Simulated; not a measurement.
# F6Rb2KCr, PBE +U: a self-consistent calculation at fixed positions

Program: an electronic-structure code (development build), plane waves with its own PAW datasets. The cell is strained, with displaced atoms. It was generated, and needn't be a real material.

## Input

Lengths are in Å, energies in eV and positions fractional. Keys for the starting density, mixing and convergence are left out.

```yaml
crystal:
  lattice:
    - [0.026096, 4.294034, 4.319884]
    - [4.336656, -0.046697, 4.392677]
    - [4.394181, 4.424353, -0.104222]
  atoms:
    - { symbol: F, position: [0.781438, 0.215222, 0.223799] }
    - { symbol: F, position: [0.230685, 0.774565, 0.230173] }
    - { symbol: F, position: [0.215286, 0.781537, 0.778909] }
    - { symbol: F, position: [0.783443, 0.213509, 0.782792] }
    - { symbol: F, position: [0.218863, 0.225202, 0.767583] }
    - { symbol: F, position: [0.786647, 0.77221, 0.223956] }
    - { symbol: Rb, position: [0.251101, 0.248554, 0.25252] }
    - { symbol: Rb, position: [0.740406, 0.754471, 0.74787] }
    - { symbol: K, position: [0.501519, 0.499492, 0.49455] }
    - { symbol: Cr, position: [0.000437, 0.993274, 0.001756] }
kpoints:
  mp_grid: { grid: [4, 4, 4], shift: [0.0, 0.5, 0.5] }
magnetization:
  spin_polarized: true
scf:
  occupations: { method: fermi_dirac, width: 0.0255 }
hamiltonian:
  pseudopotentials: { kind: paw }
  xc: pbe
  hubbard:
    projectors: all-electron-ortho-atomic
    sites: [{ species: Cr, l: d, u_eff: 4.63 }]
    double_counting: amf
basis:
  ecutwfc: 420
```

## Result

- Free energy: -16313.7742 eV per cell, -1631.3774 eV per atom (its zero depends on the PAW datasets)
- Energy extrapolated to zero smearing: -16313.7742 eV per cell
- Valence electrons: 83
- k-points at the start of the run: 32
- Spin: collinear
- Total spin moment of the cell: about 1.0 μB

Electrons near each atom are the smooth valence density's integral over a sphere (radii in Å: F 0.96, Rb 1.40, K 1.40, Cr 1.40). The spheres may overlap, only waves up to 11 Å⁻¹ are summed, and the values aren't ionic charges. The spin moments are the program's own, from other spheres that don't overlap.

| Atom | Electrons | Spin moment, μB |
|---|---|---|
| F 1 | 6.73 | 0.04 |
| F 2 | 6.71 | 0.01 |
| F 3 | 6.73 | 0.05 |
| F 4 | 6.73 | 0.01 |
| F 5 | 6.71 | 0.00 |
| F 6 | 6.73 | 0.00 |
| Rb 7 | 7.45 | 0.00 |
| Rb 8 | 7.45 | 0.00 |
| K 9 | 7.99 | 0.00 |
| Cr 10 | 14.05 | 0.73 |

Eigenvalues of the Hubbard occupation matrices (spin up; spin down):

- Cr 10 3d: 0.09 0.22 0.22 0.98 0.98; 0.10 0.10 0.23 0.25 0.99

Long-wave Fourier components of the smooth valence density, as its integral over the cell times exp(-iG·r), in electrons:

| h k l | d, Å | Re | Im |
|---|---|---|---|
| 0 0 1 | 5.170 | 10.6 | -0.43 |
| 0 1 0 | 5.080 | 11.9 | 0.59 |
| 1 1 1 | 5.011 | 11.9 | 0.10 |
| 1 0 0 | 4.970 | 11.7 | -0.11 |
| 1 1 0 | 4.406 | 19.2 | 0.47 |
| 1 0 1 | 4.379 | 19.1 | 0.87 |
| 0 1 1 | 4.352 | 19.3 | 1.10 |
| 0 1 -1 | 3.170 | 13.5 | -0.15 |
| 1 1 2 | 3.116 | 13.3 | 2.03 |
| 1 0 -1 | 3.106 | 13.6 | 0.32 |
| 1 2 1 | 3.086 | 13.5 | 0.26 |
| 1 -1 0 | 3.058 | 13.5 | 0.40 |
| 2 1 1 | 3.045 | 13.3 | 1.92 |
| 1 1 -1 | 2.692 | 2.77 | 0.92 |

This state isn't known to be the ground state.
